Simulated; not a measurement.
# YbTeCa5O5, PBE: a self-consistent calculation at fixed positions

Program: an electronic-structure code (development build), plane waves with its own PAW datasets. The cell is a stack of two films. It was generated, and needn't be a real material.

## Input

Lengths are in Å, energies in eV and positions fractional. Keys for the starting density, mixing and convergence are left out.

```yaml
crystal:
  lattice:
    - [4.011041, 0.007935, -0.002474]
    - [-2.012392, -3.46322, -0.003722]
    - [-0.009846, 0.022789, 16.003539]
  atoms:
    - { symbol: Yb, position: [0.995521, 0.731866, 0.071728] }
    - { symbol: Te, position: [0.352008, 0.380164, 0.222118] }
    - { symbol: Ca, position: [0.689938, 0.85023, 0.405019] }
    - { symbol: Ca, position: [0.340721, 0.181487, 0.536329] }
    - { symbol: Ca, position: [0.021492, 0.510596, 0.678363] }
    - { symbol: Ca, position: [0.665361, 0.858772, 0.811191] }
    - { symbol: Ca, position: [0.37753, 0.246113, 0.941235] }
    - { symbol: O, position: [0.341348, 0.187669, 0.331954] }
    - { symbol: O, position: [0.030326, 0.548815, 0.467757] }
    - { symbol: O, position: [0.662453, 0.851626, 0.613473] }
    - { symbol: O, position: [0.324445, 0.203403, 0.731106] }
    - { symbol: O, position: [0.008641, 0.552721, 0.873739] }
kpoints:
  mp_grid: { grid: [5, 5, 2], shift: [0.5, 0.5, 0.5] }
magnetization:
  spin_polarized: false
scf:
  occupations: { method: fermi_dirac }
  lower_state_search: "off"
hamiltonian:
  pseudopotentials: { kind: paw }
  xc: pbe
basis:
  ecutwfc: 420
```

## Result

- Free energy: -32706.1822 eV per cell, -2725.5152 eV per atom (its zero depends on the PAW datasets)
- Energy extrapolated to zero smearing: -32706.1200 eV per cell
- Valence electrons: 120
- k-points at the start of the run: 25
- Spin: not polarised

Electrons near each atom are the smooth valence density's integral over a sphere (radii in Å: Yb 1.40, Te 1.40, Ca 1.40, O 0.95). The spheres may overlap, only waves up to 11 Å⁻¹ are summed, and the values aren't ionic charges.

| Atom | Electrons |
|---|---|
| Yb 1 | 22.04 |
| Te 2 | 14.26 |
| Ca 3 | 8.43 |
| Ca 4 | 8.46 |
| Ca 5 | 8.56 |
| Ca 6 | 8.50 |
| Ca 7 | 8.60 |
| O 8 | 5.67 |
| O 9 | 5.59 |
| O 10 | 5.57 |
| O 11 | 5.59 |
| O 12 | 5.57 |

Long-wave Fourier components of the smooth valence density, as its integral over the cell times exp(-iG·r), in electrons:

| h k l | d, Å | Re | Im |
|---|---|---|---|
| 0 0 1 | 16.003 | 5.11 | -0.01 |
| 0 0 2 | 8.002 | 3.53 | -7.15 |
| 0 0 3 | 5.335 | -0.50 | -9.17 |
| 0 0 4 | 4.001 | -1.36 | -4.93 |
| 1 -1 0 | 3.476 | 14.2 | -18.8 |
| 1 0 0 | 3.464 | 6.64 | -12.6 |
| 0 1 0 | 3.459 | -8.60 | 6.77 |
| 1 -1 1 | 3.397 | -7.84 | -30.8 |
| 1 -1 -1 | 3.397 | 8.31 | -5.91 |
| 1 0 -1 | 3.387 | 21.9 | -3.02 |
| 1 0 1 | 3.384 | 5.93 | -1.37 |
| 0 1 -1 | 3.383 | -5.72 | 6.73 |
| 0 1 1 | 3.379 | -6.57 | 15.3 |
| 0 0 5 | 3.201 | -6.67 | -16.7 |

This state isn't known to be the ground state.
